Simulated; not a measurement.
# V2F4, r2SCAN: a self-consistent calculation at fixed positions

Program: an electronic-structure code (development build), plane waves with its own PAW datasets. The cell is a known structure type with other elements put in, at an estimated volume. It was generated, and needn't be a real material.

## Input

Lengths are in Å, energies in eV and positions fractional. Keys for the starting density, mixing and convergence are left out.

```yaml
crystal:
  lattice:
    - [4.84378022, 0.0, 0.0]
    - [0.0, 4.84378022, 0.0]
    - [0.0, 0.0, 3.18406705]
  atoms:
    - { symbol: V, position: [0.0, 0.0, 0.0], spin: 3.0 }
    - { symbol: V, position: [0.5, 0.5, 0.5], spin: 3.0 }
    - { symbol: F, position: [0.304, 0.304, 0.0] }
    - { symbol: F, position: [0.696, 0.696, 0.0] }
    - { symbol: F, position: [0.804, 0.196, 0.5] }
    - { symbol: F, position: [0.196, 0.804, 0.5] }
kpoints:
  mp_grid: { grid: [4, 4, 6], shift: [0.0, 0.0, 0.0] }
magnetization:
  spin_polarized: true
scf:
  occupations: { method: fermi_dirac, width: 0.0156 }
hamiltonian:
  pseudopotentials: { kind: paw }
  xc: r2scan
basis:
  ecutwfc: 500
```

## Result

- Free energy: -9079.7757 eV per cell, -1513.2960 eV per atom (its zero depends on the PAW datasets)
- Energy extrapolated to zero smearing: -9079.7757 eV per cell
- Valence electrons: 54
- k-points at the start of the run: 24
- Spin: collinear
- Total spin moment of the cell: about 6.0 μB

Electrons near each atom are the smooth valence density's integral over a sphere (radii in Å: V 1.40, F 0.96). The spheres may overlap, only waves up to 11 Å⁻¹ are summed, and the values aren't ionic charges. The spin moments are the program's own, from other spheres that don't overlap.

| Atom | Electrons | Spin moment, μB |
|---|---|---|
| V 1 | 12.24 | 2.29 |
| V 2 | 12.24 | 2.29 |
| F 3 | 6.78 | 0.04 |
| F 4 | 6.78 | 0.04 |
| F 5 | 6.78 | 0.04 |
| F 6 | 6.78 | 0.04 |

Long-wave Fourier components of the smooth valence density, as its integral over the cell times exp(-iG·r), in electrons:

| h k l | d, Å | Re | Im |
|---|---|---|---|
| 1 1 0 | 3.425 | 20.7 | 0.00 |
| 1 -1 0 | 3.425 | 20.7 | 0.00 |
| 0 1 1 | 2.661 | 8.60 | 0.00 |
| 0 1 -1 | 2.661 | 8.60 | 0.00 |
| 1 0 1 | 2.661 | 8.60 | 0.00 |
| 1 0 -1 | 2.661 | 8.60 | 0.00 |
| 0 2 0 | 2.422 | -0.59 | 0.00 |
| 2 0 0 | 2.422 | -0.59 | 0.00 |
| 1 1 1 | 2.332 | -16.5 | 0.00 |
| 1 1 -1 | 2.332 | -16.5 | 0.00 |
| 1 -1 1 | 2.332 | 16.5 | 0.00 |
| 1 -1 -1 | 2.332 | 16.5 | 0.00 |
| 1 2 0 | 2.166 | 10.3 | 0.00 |
| 1 -2 0 | 2.166 | -10.3 | 0.00 |

This state isn't known to be the ground state.
